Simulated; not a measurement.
# TbHg, PBE: a self-consistent calculation at fixed positions

Program: an electronic-structure code (development build), plane waves with its own PAW datasets. The cell matches entry 1523866 of the Crystallography Open Database, at 1.040 times its volume per atom.

## Input

Lengths are in Å, energies in eV and positions fractional. Keys for the starting density, mixing and convergence are left out.

```yaml
crystal:
  lattice:
    - [3.738674, 0.0, 0.0]
    - [0.0, 3.738674, 0.0]
    - [0.0, 0.0, 3.738674]
  atoms:
    - { symbol: Tb, position: [0.5, 0.5, 0.5] }
    - { symbol: Hg, position: [0.0, 0.0, 0.0] }
kpoints:
  mp_grid: { grid: [5, 5, 5], shift: [0.0, 0.0, 0.0] }
magnetization:
  spin_polarized: false
scf:
  occupations: { method: fermi_dirac }
  lower_state_search: "off"
hamiltonian:
  pseudopotentials: { kind: paw }
  xc: pbe
basis:
  ecutwfc: 420
```

## Result

- Free energy: -23753.3786 eV per cell, -11876.6893 eV per atom (its zero depends on the PAW datasets)
- Energy extrapolated to zero smearing: -23752.9671 eV per cell
- Valence electrons: 39
- k-points at the start of the run: 10
- Spin: not polarised

Electrons near each atom are the smooth valence density's integral over a sphere (radii in Å: Tb 1.40, Hg 1.40). The spheres may overlap, only waves up to 11 Å⁻¹ are summed, and the values aren't ionic charges.

| Atom | Electrons |
|---|---|
| Tb 1 | 16.85 |
| Hg 2 | 18.67 |

Long-wave Fourier components of the smooth valence density, as its integral over the cell times exp(-iG·r), in electrons:

| h k l | d, Å | Re | Im |
|---|---|---|---|
| 0 0 1 | 3.739 | 1.17 | 0.00 |
| 0 1 0 | 3.739 | 1.17 | 0.00 |
| 1 0 0 | 3.739 | 1.17 | 0.00 |
| 0 1 1 | 2.644 | 21.6 | 0.00 |
| 0 1 -1 | 2.644 | 21.6 | 0.00 |
| 1 0 1 | 2.644 | 21.6 | 0.00 |
| 1 0 -1 | 2.644 | 21.6 | 0.00 |
| 1 1 0 | 2.644 | 21.6 | 0.00 |
| 1 -1 0 | 2.644 | 21.6 | 0.00 |
| 1 1 1 | 2.159 | -0.03 | 0.00 |
| 1 1 -1 | 2.159 | -0.03 | 0.00 |
| 1 -1 1 | 2.159 | -0.03 | 0.00 |
| 1 -1 -1 | 2.159 | -0.03 | 0.00 |
| 0 0 2 | 1.869 | 13.9 | 0.00 |

This state isn't known to be the ground state.
